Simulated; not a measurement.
# Ce2Si2O8, PBE: a self-consistent calculation at fixed positions

Program: an electronic-structure code (development build), plane waves with its own PAW datasets. The cell is strained, with displaced atoms. It was generated, and needn't be a real material.

## Input

Lengths are in Å, energies in eV and positions fractional. Keys for the starting density, mixing and convergence are left out.

```yaml
crystal:
  lattice:
    - [-3.50581, 3.51702, 3.070253]
    - [3.493111, -3.503953, 3.04132]
    - [3.472444, 3.470586, -3.05558]
  atoms:
    - { symbol: Ce, position: [0.878862, 0.140278, 0.775242] }
    - { symbol: Ce, position: [0.105785, 0.857547, 0.223792] }
    - { symbol: Si, position: [0.35554, 0.600126, 0.747765] }
    - { symbol: Si, position: [0.638757, 0.395927, 0.28001] }
    - { symbol: O, position: [0.287381, 0.22063, 0.080063] }
    - { symbol: O, position: [0.209737, 0.636712, 0.930518] }
    - { symbol: O, position: [0.625213, 0.194139, 0.419701] }
    - { symbol: O, position: [0.21491, 0.274532, 0.573849] }
    - { symbol: O, position: [0.725052, 0.800643, 0.92751] }
    - { symbol: O, position: [0.794351, 0.734764, 0.436008] }
    - { symbol: O, position: [0.374063, 0.785986, 0.564027] }
    - { symbol: O, position: [0.786596, 0.372021, 0.072586] }
kpoints:
  mp_grid: { grid: [4, 4, 4], shift: [0.5, 0.0, 0.5] }
magnetization:
  spin_polarized: false
scf:
  occupations: { method: fermi_dirac }
  lower_state_search: "off"
hamiltonian:
  pseudopotentials: { kind: paw }
  xc: pbe
basis:
  ecutwfc: 420
```

## Result

- Free energy: -18978.3469 eV per cell, -1581.5289 eV per atom (its zero depends on the PAW datasets)
- Energy extrapolated to zero smearing: -18978.3464 eV per cell
- Valence electrons: 80
- k-points at the start of the run: 32
- Spin: not polarised

Electrons near each atom are the smooth valence density's integral over a sphere (radii in Å: Ce 1.40, Si 1.40, O 0.95). The spheres may overlap, only waves up to 11 Å⁻¹ are summed, and the values aren't ionic charges.

| Atom | Electrons |
|---|---|
| Ce 1 | 9.43 |
| Ce 2 | 9.43 |
| Si 3 | 7.48 |
| Si 4 | 7.48 |
| O 5 | 5.82 |
| O 6 | 5.92 |
| O 7 | 5.86 |
| O 8 | 5.89 |
| O 9 | 5.82 |
| O 10 | 5.87 |
| O 11 | 5.76 |
| O 12 | 5.84 |

Long-wave Fourier components of the smooth valence density, as its integral over the cell times exp(-iG·r), in electrons:

| h k l | d, Å | Re | Im |
|---|---|---|---|
| 1 -1 0 | 4.957 | 0.55 | 0.47 |
| 0 0 1 | 4.910 | 1.85 | -0.49 |
| 1 0 0 | 4.610 | 4.29 | 0.48 |
| 1 0 -1 | 4.603 | 6.11 | -0.06 |
| 0 1 -1 | 4.591 | -4.64 | -0.04 |
| 0 1 0 | 4.585 | 3.34 | 0.24 |
| 1 -1 1 | 3.494 | -21.8 | -0.32 |
| 1 -1 -1 | 3.483 | 20.6 | -0.42 |
| 1 1 -1 | 3.056 | 0.47 | 0.31 |
| 2 -1 0 | 2.796 | 6.12 | -0.90 |
| 2 -1 -1 | 2.791 | -5.84 | 1.32 |
| 1 -2 1 | 2.783 | 4.79 | 0.98 |
| 1 -2 0 | 2.779 | 5.75 | 0.47 |
| 1 0 1 | 2.775 | 6.99 | 0.39 |

This state isn't known to be the ground state.
